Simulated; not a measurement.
# Na4O8Cr2S, PBE: a self-consistent calculation at fixed positions

Program: an electronic-structure code (development build), plane waves with its own PAW datasets. The cell is a crystal's, with a point defect. It was generated, and needn't be a real material.

## Input

Lengths are in Å, energies in eV and positions fractional. Keys for the starting density, mixing and convergence are left out.

```yaml
crystal:
  lattice:
    - [3.058899, 4.738408, 0.018404]
    - [3.053814, -4.735186, -0.050293]
    - [0.038869, -0.053058, -7.618178]
  atoms:
    - { symbol: Na, position: [0.209979, 0.818299, 0.742401] }
    - { symbol: Na, position: [0.787522, 0.188533, 0.214774] }
    - { symbol: O, position: [0.714665, 0.844144, 0.728749] }
    - { symbol: O, position: [0.244497, 0.20709, 0.259921] }
    - { symbol: O, position: [0.798731, 0.711905, 0.236351] }
    - { symbol: O, position: [0.155001, 0.287869, 0.772814] }
    - { symbol: O, position: [0.300902, 0.755189, 0.4373] }
    - { symbol: O, position: [0.731603, 0.271687, 0.929462] }
    - { symbol: O, position: [0.769004, 0.287529, 0.535121] }
    - { symbol: O, position: [0.252447, 0.730012, 0.072673] }
    - { symbol: Na, position: [0.516262, 0.490356, 0.000914] }
    - { symbol: Na, position: [0.487504, 0.458498, 0.4845] }
    - { symbol: Cr, position: [0.84072, 0.145708, 0.733811] }
    - { symbol: Cr, position: [0.182878, 0.908961, 0.238075] }
    - { symbol: S, position: [0.032355, 0.493372, 0.520573] }
kpoints:
  mp_grid: { grid: [4, 4, 3], shift: [0.5, 0.5, 0.5] }
magnetization:
  spin_polarized: false
scf:
  occupations: { method: fermi_dirac }
  lower_state_search: "off"
hamiltonian:
  pseudopotentials: { kind: paw }
  xc: pbe
basis:
  ecutwfc: 420
```

## Result

- Free energy: -18140.7536 eV per cell, -1209.3836 eV per atom (its zero depends on the PAW datasets)
- Energy extrapolated to zero smearing: -18140.5815 eV per cell
- Valence electrons: 118
- k-points at the start of the run: 24
- Spin: not polarised

Electrons near each atom are the smooth valence density's integral over a sphere (radii in Å: Na 1.40, O 0.95, Cr 1.40, S 1.32). The spheres may overlap, only waves up to 11 Å⁻¹ are summed, and the values aren't ionic charges.

| Atom | Electrons |
|---|---|
| Na 1 | 8.33 |
| Na 2 | 8.27 |
| O 3 | 5.78 |
| O 4 | 5.77 |
| O 5 | 5.47 |
| O 6 | 5.69 |
| O 7 | 5.68 |
| O 8 | 5.55 |
| O 9 | 6.04 |
| O 10 | 5.55 |
| Na 11 | 8.37 |
| Na 12 | 8.42 |
| Cr 13 | 16.23 |
| Cr 14 | 15.10 |
| S 15 | 7.10 |

Long-wave Fourier components of the smooth valence density, as its integral over the cell times exp(-iG·r), in electrons:

| h k l | d, Å | Re | Im |
|---|---|---|---|
| 0 0 1 | 7.617 | -4.21 | -1.22 |
| 1 0 0 | 5.139 | 5.64 | -0.74 |
| 0 1 0 | 5.133 | 2.66 | -6.18 |
| 1 -1 0 | 4.736 | -10.6 | 1.68 |
| 0 1 1 | 4.290 | 12.6 | -0.24 |
| 1 0 1 | 4.262 | -16.2 | 4.92 |
| 1 0 -1 | 4.258 | 10.6 | -1.94 |
| 0 1 -1 | 4.225 | -6.42 | 1.31 |
| 1 -1 -1 | 4.048 | 25.0 | 1.96 |
| 1 -1 1 | 3.997 | -18.6 | -7.66 |
| 0 0 2 | 3.809 | -21.9 | -5.79 |
| 0 1 2 | 3.083 | -34.0 | -4.92 |
| 1 0 2 | 3.061 | -22.7 | -3.66 |
| 1 0 -2 | 3.058 | -30.4 | 6.84 |

This state isn't known to be the ground state.
